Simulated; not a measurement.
# Ti6Au2, PBE: a self-consistent calculation at fixed positions

Program: an electronic-structure code (development build), plane waves with its own PAW datasets. The cell is disordered. It was generated, and needn't be a real material.

## Input

Lengths are in Å, energies in eV and positions fractional. Keys for the starting density, mixing and convergence are left out.

```yaml
crystal:
  lattice:
    - [4.686878, 0.278272, 0.325451]
    - [-1.299601, 6.216881, -0.127992]
    - [-0.304635, 0.408202, 5.403618]
  atoms:
    - { symbol: Ti, position: [0.147032, 0.413551, 0.8766] }
    - { symbol: Ti, position: [0.910029, 0.751315, 0.087682] }
    - { symbol: Ti, position: [0.216199, 0.835919, 0.643248] }
    - { symbol: Ti, position: [0.671156, 0.594359, 0.652695] }
    - { symbol: Ti, position: [0.605473, 0.171539, 0.859801] }
    - { symbol: Ti, position: [0.723893, 0.021503, 0.41226] }
    - { symbol: Au, position: [0.016064, 0.415565, 0.36503] }
    - { symbol: Au, position: [0.238754, 0.106782, 0.227417] }
kpoints:
  mp_grid: { grid: [4, 3, 4], shift: [0.0, 0.0, 0.5] }
magnetization:
  spin_polarized: false
scf:
  occupations: { method: fermi_dirac }
  lower_state_search: "off"
hamiltonian:
  pseudopotentials: { kind: paw }
  xc: pbe
basis:
  ecutwfc: 420
```

## Result

- Free energy: -41293.8261 eV per cell, -5161.7283 eV per atom (its zero depends on the PAW datasets)
- Energy extrapolated to zero smearing: -41293.6147 eV per cell
- Valence electrons: 110
- k-points at the start of the run: 24
- Spin: not polarised

Electrons near each atom are the smooth valence density's integral over a sphere (radii in Å: Ti 1.40, Au 1.40). The spheres may overlap, only waves up to 11 Å⁻¹ are summed, and the values aren't ionic charges.

| Atom | Electrons |
|---|---|
| Ti 1 | 10.92 |
| Ti 2 | 10.79 |
| Ti 3 | 10.87 |
| Ti 4 | 10.90 |
| Ti 5 | 10.83 |
| Ti 6 | 11.03 |
| Au 7 | 18.06 |
| Au 8 | 18.17 |

Long-wave Fourier components of the smooth valence density, as its integral over the cell times exp(-iG·r), in electrons:

| h k l | d, Å | Re | Im |
|---|---|---|---|
| 0 1 0 | 6.269 | 1.77 | -9.68 |
| 0 0 1 | 5.414 | -6.89 | -7.75 |
| 1 0 0 | 4.653 | 18.5 | -5.05 |
| 0 1 1 | 4.243 | -10.4 | -15.1 |
| 1 -1 0 | 4.035 | -7.43 | -6.03 |
| 0 1 -1 | 3.966 | 11.9 | 7.25 |
| 1 0 1 | 3.578 | -7.64 | -22.0 |
| 1 1 0 | 3.496 | -23.2 | -0.93 |
| 1 0 -1 | 3.482 | 5.50 | 12.1 |
| 1 -1 -1 | 3.267 | 6.89 | -2.54 |
| 1 -1 1 | 3.204 | 8.73 | -15.6 |
| 0 2 0 | 3.134 | 7.09 | -2.97 |
| 1 1 1 | 3.019 | -10.7 | 30.6 |
| 1 1 -1 | 2.861 | 0.95 | -4.35 |

This state isn't known to be the ground state.
